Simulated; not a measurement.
# ZrMg2, r2SCAN: a self-consistent calculation at fixed positions

Program: an electronic-structure code (development build), plane waves with its own PAW datasets. The cell is a known structure type with other elements put in, at an estimated volume. It was generated, and needn't be a real material.

## Input

Lengths are in Å, energies in eV and positions fractional. Keys for the starting density, mixing and convergence are left out.

```yaml
crystal:
  lattice:
    - [0.0, 2.785514, 2.785514]
    - [2.785514, 0.0, 2.785514]
    - [2.785514, 2.785514, 0.0]
  atoms:
    - { symbol: Zr, position: [0.0, 0.0, 0.0] }
    - { symbol: Mg, position: [0.25, 0.25, 0.25] }
    - { symbol: Mg, position: [0.75, 0.75, 0.75] }
kpoints:
  mp_grid: { grid: [6, 6, 6], shift: [0.0, 0.0, 0.0] }
magnetization:
  spin_polarized: false
scf:
  occupations: { method: fermi_dirac }
  lower_state_search: "off"
hamiltonian:
  pseudopotentials: { kind: paw }
  xc: r2scan
basis:
  ecutwfc: 500
```

## Result

- Free energy: -8039.6335 eV per cell, -2679.8778 eV per atom (its zero depends on the PAW datasets)
- Energy extrapolated to zero smearing: -8039.6060 eV per cell
- Valence electrons: 32
- k-points at the start of the run: 16
- Spin: not polarised

Electrons near each atom are the smooth valence density's integral over a sphere (radii in Å: Zr 1.40, Mg 1.40). The spheres may overlap, only waves up to 11 Å⁻¹ are summed, and the values aren't ionic charges.

| Atom | Electrons |
|---|---|
| Zr 1 | 10.90 |
| Mg 2 | 9.99 |
| Mg 3 | 9.99 |

Long-wave Fourier components of the smooth valence density, as its integral over the cell times exp(-iG·r), in electrons:

| h k l | d, Å | Re | Im |
|---|---|---|---|
| 0 0 1 | 3.216 | 6.44 | 0.00 |
| 0 1 0 | 3.216 | 6.44 | 0.00 |
| 1 0 0 | 3.216 | 6.44 | 0.00 |
| 1 1 1 | 3.216 | 6.44 | 0.00 |
| 0 1 1 | 2.785 | -8.22 | 0.00 |
| 1 0 1 | 2.785 | -8.22 | 0.00 |
| 1 1 0 | 2.785 | -8.22 | 0.00 |
| 0 1 -1 | 1.970 | 14.4 | 0.00 |
| 1 0 -1 | 1.970 | 14.4 | 0.00 |
| 1 1 2 | 1.970 | 14.4 | 0.00 |
| 1 2 1 | 1.970 | 14.4 | 0.00 |
| 1 -1 0 | 1.970 | 14.4 | 0.00 |
| 2 1 1 | 1.970 | 14.4 | 0.00 |
| 0 1 2 | 1.680 | 2.04 | 0.00 |

This state isn't known to be the ground state.
